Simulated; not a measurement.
# VZn3GeBaGaH, a composed functional: a self-consistent calculation at fixed positions

Program: an electronic-structure code (development build), plane waves with its own PAW datasets. The cell is a stack of two films. It was generated, and needn't be a real material.

## Input

Lengths are in Å, energies in eV and positions fractional. Keys for the starting density, mixing and convergence are left out.

```yaml
crystal:
  lattice:
    - [4.173877, 0.006328, 0.009549]
    - [0.006989, 4.621598, -0.006563]
    - [0.018569, -0.011554, 8.162582]
  atoms:
    - { symbol: V, position: [0.404165, 0.289951, 0.094889] }
    - { symbol: Zn, position: [0.875641, 0.785874, 0.096779] }
    - { symbol: Zn, position: [0.369519, 0.787305, 0.29736] }
    - { symbol: Zn, position: [0.86091, 0.282575, 0.289921] }
    - { symbol: Ge, position: [0.389665, 0.289629, 0.686826] }
    - { symbol: Ba, position: [0.877062, 0.859759, 0.496962] }
    - { symbol: Ga, position: [0.854425, 0.402322, 0.873453] }
    - { symbol: H, position: [0.865324, 0.716691, 0.868755] }
kpoints:
  mp_grid: { grid: [4, 4, 3], shift: [0.0, 0.0, 0.5] }
magnetization:
  spin_polarized: false
scf:
  occupations: { method: cold, width: 0.0945 }
  lower_state_search: "off"
hamiltonian:
  pseudopotentials: { kind: paw }
  xc: { exchange: { slater: 0.64, b88: 0.36 }, correlation: pbe }
basis:
  ecutwfc: 420
```

## Result

- Free energy: -26389.4944 eV per cell, -3298.6868 eV per atom (its zero depends on the PAW datasets)
- Energy extrapolated to zero smearing: -26389.4948 eV per cell
- Valence electrons: 87
- k-points at the start of the run: 26
- Spin: not polarised

Electrons near each atom are the smooth valence density's integral over a sphere (radii in Å: V 1.40, Zn 1.40, Ge 1.40, Ba 1.40, Ga 1.40, H 0.66). The spheres may overlap, only waves up to 11 Å⁻¹ are summed, and the values aren't ionic charges.

| Atom | Electrons |
|---|---|
| V 1 | 11.79 |
| Zn 2 | 11.24 |
| Zn 3 | 11.43 |
| Zn 4 | 11.38 |
| Ge 5 | 12.67 |
| Ba 6 | 7.59 |
| Ga 7 | 12.36 |
| H 8 | 0.71 |

Long-wave Fourier components of the smooth valence density, as its integral over the cell times exp(-iG·r), in electrons:

| h k l | d, Å | Re | Im |
|---|---|---|---|
| 0 0 1 | 8.162 | 8.84 | -13.6 |
| 0 1 0 | 4.622 | -8.13 | -12.5 |
| 1 0 0 | 4.174 | 0.35 | 7.05 |
| 0 0 2 | 4.081 | -12.4 | -4.63 |
| 0 1 -1 | 4.027 | -22.3 | 4.75 |
| 0 1 1 | 4.017 | 4.70 | -13.0 |
| 1 0 1 | 3.723 | 5.29 | 4.53 |
| 1 0 -1 | 3.709 | 2.39 | 8.60 |
| 1 1 0 | 3.102 | -2.83 | 4.88 |
| 1 -1 0 | 3.093 | 1.64 | -11.3 |
| 0 1 -2 | 3.063 | 6.45 | 15.1 |
| 0 1 2 | 3.055 | 1.18 | 4.31 |
| 1 0 2 | 2.925 | -3.49 | 17.3 |
| 1 0 -2 | 2.911 | 17.1 | -5.10 |

This state isn't known to be the ground state.
